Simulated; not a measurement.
# ScGeCu2, a composed functional: a self-consistent calculation at fixed positions

Program: an electronic-structure code (development build), plane waves with its own PAW datasets. The cell is a known structure type with other elements put in, then strained and with its atoms displaced. It was generated, and needn't be a real material.

## Input

Lengths are in Å, energies in eV and positions fractional. Keys for the starting density, mixing and convergence are left out.

```yaml
crystal:
  lattice:
    - [0.013075, 3.1448, 3.125077]
    - [3.088542, 0.048102, 3.09005]
    - [3.10306, 3.12429, 0.033584]
  atoms:
    - { symbol: Sc, position: [0.505561, 0.458296, 0.525976] }
    - { symbol: Ge, position: [0.958725, 0.004844, 0.042214] }
    - { symbol: Cu, position: [0.276217, 0.260209, 0.259458], spin: 1.0 }
    - { symbol: Cu, position: [0.775747, 0.652872, 0.761911], spin: 1.0 }
kpoints:
  mp_grid: { grid: [3, 3, 3], shift: [0, 0, 0] }
magnetization:
  spin_polarized: true
scf:
  occupations: { method: fermi_dirac, width: 0.0664 }
hamiltonian:
  pseudopotentials: { kind: paw }
  xc:
    exchange: pbe
    correlation: pbe
    exx: { coeff: 0.323, omega: 0.223 }
basis:
  ecutwfc: 420
```

## Result

The hybrid ran on the mesh above. Its free energy and density were then corrected to a 5×5×5 mesh, by adding the change that a PBE run showed between the two meshes.

- Free energy: -19680.9588 eV per cell, -4920.2397 eV per atom (its zero depends on the PAW datasets)
- Valence electrons: 63
- k-points at the start of the run: 14
- Spin: collinear
- Total spin moment of the cell: about 0.1 μB

Electrons near each atom are the smooth valence density's integral over a sphere (radii in Å: Sc 1.40, Ge 1.40, Cu 1.40). The spheres may overlap, only waves up to 11 Å⁻¹ are summed, and the values aren't ionic charges. The spin moments are the program's own, from other spheres that don't overlap.

| Atom | Electrons | Spin moment, μB |
|---|---|---|
| Sc 1 | 9.63 | 0.02 |
| Ge 2 | 13.10 | 0.00 |
| Cu 3 | 18.81 | 0.01 |
| Cu 4 | 18.87 | 0.01 |

Long-wave Fourier components of the smooth valence density, as its integral over the cell times exp(-iG·r), in electrons:

| h k l | d, Å | Re | Im |
|---|---|---|---|
| 1 1 1 | 3.612 | 13.7 | -0.42 |
| 1 0 0 | 3.592 | 3.02 | 3.00 |
| 0 0 1 | 3.561 | 3.40 | -1.63 |
| 0 1 0 | 3.538 | -6.32 | -4.99 |
| 1 0 1 | 3.110 | -12.8 | 5.47 |
| 1 1 0 | 3.090 | -12.0 | 0.62 |
| 0 1 1 | 3.089 | -11.7 | -7.98 |
| 2 1 1 | 2.217 | 35.4 | -0.95 |
| 1 1 2 | 2.201 | 35.2 | -3.34 |
| 1 0 -1 | 2.185 | 35.5 | 2.11 |
| 1 2 1 | 2.184 | 30.2 | 6.86 |
| 1 -1 0 | 2.182 | 32.6 | -8.84 |
| 0 1 -1 | 2.168 | 33.1 | 11.3 |
| 2 1 2 | 1.889 | -3.60 | 1.51 |

This state isn't known to be the ground state.
